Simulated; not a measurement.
# Mg2Cd6, a composed functional: a self-consistent calculation at fixed positions

Program: an electronic-structure code (development build), plane waves with its own PAW datasets. The cell is strained, with displaced atoms. It was generated, and needn't be a real material.

## Input

Lengths are in Å, energies in eV and positions fractional. Keys for the starting density, mixing and convergence are left out.

```yaml
crystal:
  lattice:
    - [6.092619, 0.086378, -0.031683]
    - [-2.971504, 5.286922, -0.010723]
    - [-0.025641, -0.024825, 4.895414]
  atoms:
    - { symbol: Mg, position: [0.306317, 0.651955, 0.317408] }
    - { symbol: Mg, position: [0.650021, 0.36073, 0.696944] }
    - { symbol: Cd, position: [0.860664, 0.679393, 0.263832] }
    - { symbol: Cd, position: [0.188538, 0.873716, 0.74185] }
    - { symbol: Cd, position: [0.300987, 0.109583, 0.287784] }
    - { symbol: Cd, position: [0.133717, 0.366468, 0.702877] }
    - { symbol: Cd, position: [0.8638, 0.232977, 0.162734] }
    - { symbol: Cd, position: [0.714885, 0.82036, 0.788836] }
kpoints:
  mp_grid: { grid: [4, 4, 4], shift: [0.5, 0.0, 0.5] }
magnetization:
  spin_polarized: false
scf:
  occupations: { method: fermi_dirac }
  lower_state_search: "off"
hamiltonian:
  pseudopotentials: { kind: paw }
  xc: { exchange: rpw86, correlation: none }
basis:
  ecutwfc: 420
```

## Result

- Free energy: -53227.9351 eV per cell, -6653.4919 eV per atom (its zero depends on the PAW datasets)
- Energy extrapolated to zero smearing: -53227.8919 eV per cell
- Valence electrons: 140
- k-points at the start of the run: 32
- Spin: not polarised

Electrons near each atom are the smooth valence density's integral over a sphere (radii in Å: Mg 1.40, Cd 1.40). The spheres may overlap, only waves up to 11 Å⁻¹ are summed, and the values aren't ionic charges.

| Atom | Electrons |
|---|---|
| Mg 1 | 9.11 |
| Mg 2 | 9.03 |
| Cd 3 | 18.97 |
| Cd 4 | 18.97 |
| Cd 5 | 18.96 |
| Cd 6 | 18.95 |
| Cd 7 | 18.92 |
| Cd 8 | 18.90 |

Long-wave Fourier components of the smooth valence density, as its integral over the cell times exp(-iG·r), in electrons:

| h k l | d, Å | Re | Im |
|---|---|---|---|
| 1 0 0 | 5.353 | 23.3 | -3.23 |
| 0 1 0 | 5.328 | 5.22 | 2.94 |
| 1 -1 0 | 5.225 | 3.33 | -8.44 |
| 0 0 1 | 4.895 | -4.62 | 2.04 |
| 1 0 -1 | 3.638 | -1.34 | 20.0 |
| 0 1 -1 | 3.623 | 16.6 | -1.71 |
| 1 0 1 | 3.588 | 9.23 | 13.5 |
| 0 1 1 | 3.587 | -4.37 | -1.05 |
| 1 -1 -1 | 3.579 | 12.4 | 2.11 |
| 1 -1 1 | 3.565 | -16.5 | 15.0 |
| 1 1 0 | 3.107 | -14.1 | -12.6 |
| 2 -1 0 | 3.045 | -13.6 | 16.7 |
| 1 -2 0 | 3.032 | -10.7 | -30.6 |
| 2 0 0 | 2.677 | -42.5 | 3.56 |

This state isn't known to be the ground state.
